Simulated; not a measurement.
# In2Li2O4, r2SCAN: a self-consistent calculation at fixed positions

Program: an electronic-structure code (development build), plane waves with its own PAW datasets. The cell is strained, with displaced atoms. It was generated, and needn't be a real material.

## Input

Lengths are in Å, energies in eV and positions fractional. Keys for the starting density, mixing and convergence are left out.

```yaml
crystal:
  lattice:
    - [-0.106135, 4.445187, 0.011173]
    - [4.347925, -0.106135, 0.037327]
    - [2.081044, 2.157598, -4.451674]
  atoms:
    - { symbol: In, position: [0.983226, 0.957051, 0.061654] }
    - { symbol: In, position: [0.746262, 0.251501, 0.52048] }
    - { symbol: Li, position: [0.503991, 0.497014, 0.01736] }
    - { symbol: Li, position: [0.248988, 0.753847, 0.49533] }
    - { symbol: O, position: [0.247264, 0.24972, 0.498814] }
    - { symbol: O, position: [0.974697, 0.486579, 0.013396] }
    - { symbol: O, position: [0.480148, 0.990003, 0.005663] }
    - { symbol: O, position: [0.754289, 0.75437, 0.514486] }
kpoints:
  mp_grid: { grid: [5, 5, 4], shift: [0.5, 0.0, 0.0] }
magnetization:
  spin_polarized: false
scf:
  occupations: { method: fermi_dirac, width: 0.0146 }
  lower_state_search: "off"
hamiltonian:
  pseudopotentials: { kind: paw }
  xc: r2scan
basis:
  ecutwfc: 500
```

## Result

- Free energy: -13912.6476 eV per cell, -1739.0810 eV per atom (its zero depends on the PAW datasets)
- Energy extrapolated to zero smearing: -13912.6476 eV per cell
- Valence electrons: 56
- k-points at the start of the run: 51
- Spin: not polarised

Electrons near each atom are the smooth valence density's integral over a sphere (radii in Å: In 1.40, Li 1.40, O 0.95). The spheres may overlap, only waves up to 11 Å⁻¹ are summed, and the values aren't ionic charges.

| Atom | Electrons |
|---|---|
| In 1 | 11.66 |
| In 2 | 11.58 |
| Li 3 | 3.14 |
| Li 4 | 3.07 |
| O 5 | 5.67 |
| O 6 | 5.69 |
| O 7 | 5.72 |
| O 8 | 5.76 |

Long-wave Fourier components of the smooth valence density, as the integral over the cell of the density times exp(-iG·r), in electrons:

| h k l | d, Å | Re | Im |
|---|---|---|---|
| 0 0 1 | 4.475 | -0.65 | -2.94 |
| 1 0 0 | 3.988 | 6.91 | 8.11 |
| 1 0 1 | 3.969 | 4.83 | -9.14 |
| 0 1 0 | 3.935 | 6.69 | -4.68 |
| 0 1 1 | 3.881 | 7.36 | 6.12 |
| 1 -1 0 | 3.183 | -0.07 | -2.28 |
| 1 1 1 | 3.033 | 0.10 | -1.44 |
| 1 -1 1 | 2.605 | -0.73 | -4.07 |
| 1 -1 -1 | 2.583 | 0.15 | 1.18 |
| 1 1 0 | 2.530 | 0.09 | 0.84 |
| 1 1 2 | 2.492 | -0.21 | -4.28 |
| 1 0 -1 | 2.483 | 4.94 | -1.37 |
| 0 1 -1 | 2.480 | 2.78 | 7.91 |
| 1 0 2 | 2.470 | 5.75 | 0.60 |

This state isn't known to be the ground state.
